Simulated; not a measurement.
# Ga2Na2P4K4, LDA: a self-consistent calculation at fixed positions

Program: an electronic-structure code (development build), plane waves with its own PAW datasets. The cell matches entry 8104512 of the Crystallography Open Database, at 1.019 times its volume per atom.

## Input

Lengths are in Å, energies in eV and positions fractional. Keys for the starting density, mixing and convergence are left out.

```yaml
crystal:
  lattice:
    - [-3.3277025, 7.29145761, 3.22102278]
    - [3.3277025, -7.29145761, 3.22102278]
    - [3.3277025, 7.29145761, -3.22102278]
  atoms:
    - { symbol: Ga, position: [0.75, 0.25, 0.5] }
    - { symbol: Ga, position: [0.25, 0.75, 0.5] }
    - { symbol: Na, position: [0.25, 0.25, 0.0] }
    - { symbol: Na, position: [0.75, 0.75, 0.0] }
    - { symbol: P, position: [0.59198, 0.19846, 0.79044] }
    - { symbol: P, position: [0.40802, 0.80154, 0.20956] }
    - { symbol: P, position: [0.90802, 0.69846, 0.60648] }
    - { symbol: P, position: [0.09198, 0.30154, 0.39352] }
    - { symbol: K, position: [0.82476, 0.24213, 0.06689] }
    - { symbol: K, position: [0.17524, 0.75787, 0.93311] }
    - { symbol: K, position: [0.67524, 0.74213, 0.41737] }
    - { symbol: K, position: [0.32476, 0.25787, 0.58263] }
kpoints:
  mp_grid: { grid: [3, 4, 3], shift: [0.0, 0.0, 0.0] }
magnetization:
  spin_polarized: false
scf:
  occupations: { method: fermi_dirac }
  lower_state_search: "off"
hamiltonian:
  pseudopotentials: { kind: paw }
  xc: lda
basis:
  ecutwfc: 420
```

## Result

- Free energy: -19241.8840 eV per cell, -1603.4903 eV per atom (its zero depends on the PAW datasets)
- Energy extrapolated to zero smearing: -19241.8832 eV per cell
- Valence electrons: 100
- k-points at the start of the run: 19
- Spin: not polarised

Electrons near each atom are the smooth valence density's integral over a sphere (radii in Å: Ga 1.40, Na 1.40, P 1.39, K 1.40). The spheres may overlap, only waves up to 11 Å⁻¹ are summed, and the values aren't ionic charges.

| Atom | Electrons |
|---|---|
| Ga 1 | 12.11 |
| Ga 2 | 12.11 |
| Na 3 | 8.36 |
| Na 4 | 8.36 |
| P 5 | 4.41 |
| P 6 | 4.41 |
| P 7 | 4.41 |
| P 8 | 4.41 |
| K 9 | 7.82 |
| K 10 | 7.82 |
| K 11 | 7.82 |
| K 12 | 7.82 |

Long-wave Fourier components of the smooth valence density, as its integral over the cell times exp(-iG·r), in electrons:

| h k l | d, Å | Re | Im |
|---|---|---|---|
| 1 -1 1 | 7.292 | 29.3 | 0.00 |
| 0 0 1 | 6.055 | -10.8 | 0.00 |
| 1 -1 0 | 6.055 | -10.8 | 0.00 |
| 1 -1 2 | 3.925 | -6.16 | 0.00 |
| 2 -2 1 | 3.925 | -6.16 | 0.00 |
| 0 1 -2 | 3.908 | 9.67 | 0.00 |
| 1 0 1 | 3.908 | 9.67 | 0.00 |
| 1 -2 1 | 3.908 | -9.67 | 0.00 |
| 2 -1 0 | 3.908 | -9.67 | 0.00 |
| 2 -2 2 | 3.646 | 20.0 | 0.00 |
| 1 -1 -1 | 3.328 | 3.95 | 0.00 |
| 1 1 -1 | 3.221 | -2.34 | 0.00 |
| 0 0 2 | 3.027 | 41.1 | 0.00 |
| 2 -2 0 | 3.027 | 41.1 | 0.00 |

This state isn't known to be the ground state.
